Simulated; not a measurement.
# Bi2, a composed functional: a self-consistent calculation at fixed positions

Program: an electronic-structure code (development build), plane waves with its own PAW datasets. The cell matches entry 9012437 of the Crystallography Open Database, at 1.036 times its volume per atom.

## Input

Lengths are in Å, energies in eV and positions fractional. Keys for the starting density, mixing and convergence are left out.

```yaml
crystal:
  lattice:
    - [4.59141354, 0.0, 0.0]
    - [-2.29570677, 3.9762803, 0.0]
    - [0.0, 0.0, 11.97954964]
  atoms:
    - { symbol: Bi, position: [0.33333, 0.66667, 0.25] }
    - { symbol: Bi, position: [0.66666, 0.33333, 0.75] }
kpoints:
  mp_grid: { grid: [5, 5, 2], shift: [0.0, 0.0, 0.0] }
magnetization:
  spin_polarized: false
scf:
  occupations: { method: fermi_dirac }
  lower_state_search: "off"
hamiltonian:
  pseudopotentials: { kind: paw }
  xc: { exchange: rpw86, correlation: pbe }
basis:
  ecutwfc: 420
```

## Result

- Free energy: -24960.1393 eV per cell, -12480.0696 eV per atom (its zero depends on the PAW datasets)
- Energy extrapolated to zero smearing: -24959.9918 eV per cell
- Valence electrons: 30
- k-points at the start of the run: 10
- Spin: not polarised

Electrons near each atom are the smooth valence density's integral over a sphere (radii in Å: Bi 1.40). The spheres may overlap, only waves up to 11 Å⁻¹ are summed, and the values aren't ionic charges.

| Atom | Electrons |
|---|---|
| Bi 1 | 12.55 |
| Bi 2 | 12.55 |

Long-wave Fourier components of the smooth valence density, as its integral over the cell times exp(-iG·r), in electrons:

| h k l | d, Å | Re | Im |
|---|---|---|---|
| 0 0 2 | 5.990 | -24.7 | 0.00 |
| 0 1 0 | 3.976 | -9.94 | 0.00 |
| 1 0 0 | 3.976 | -9.94 | 0.00 |
| 1 -1 0 | 3.976 | -9.94 | 0.00 |
| 0 1 1 | 3.774 | 16.6 | 0.00 |
| 0 1 -1 | 3.774 | -16.6 | 0.00 |
| 1 0 1 | 3.774 | -16.6 | 0.00 |
| 1 0 -1 | 3.774 | 16.6 | 0.00 |
| 1 -1 1 | 3.774 | 16.6 | 0.00 |
| 1 -1 -1 | 3.774 | -16.6 | 0.00 |
| 0 1 2 | 3.313 | 8.61 | 0.00 |
| 0 1 -2 | 3.313 | 8.61 | 0.00 |
| 1 0 2 | 3.313 | 8.61 | 0.00 |
| 1 0 -2 | 3.313 | 8.61 | 0.00 |

This state isn't known to be the ground state.
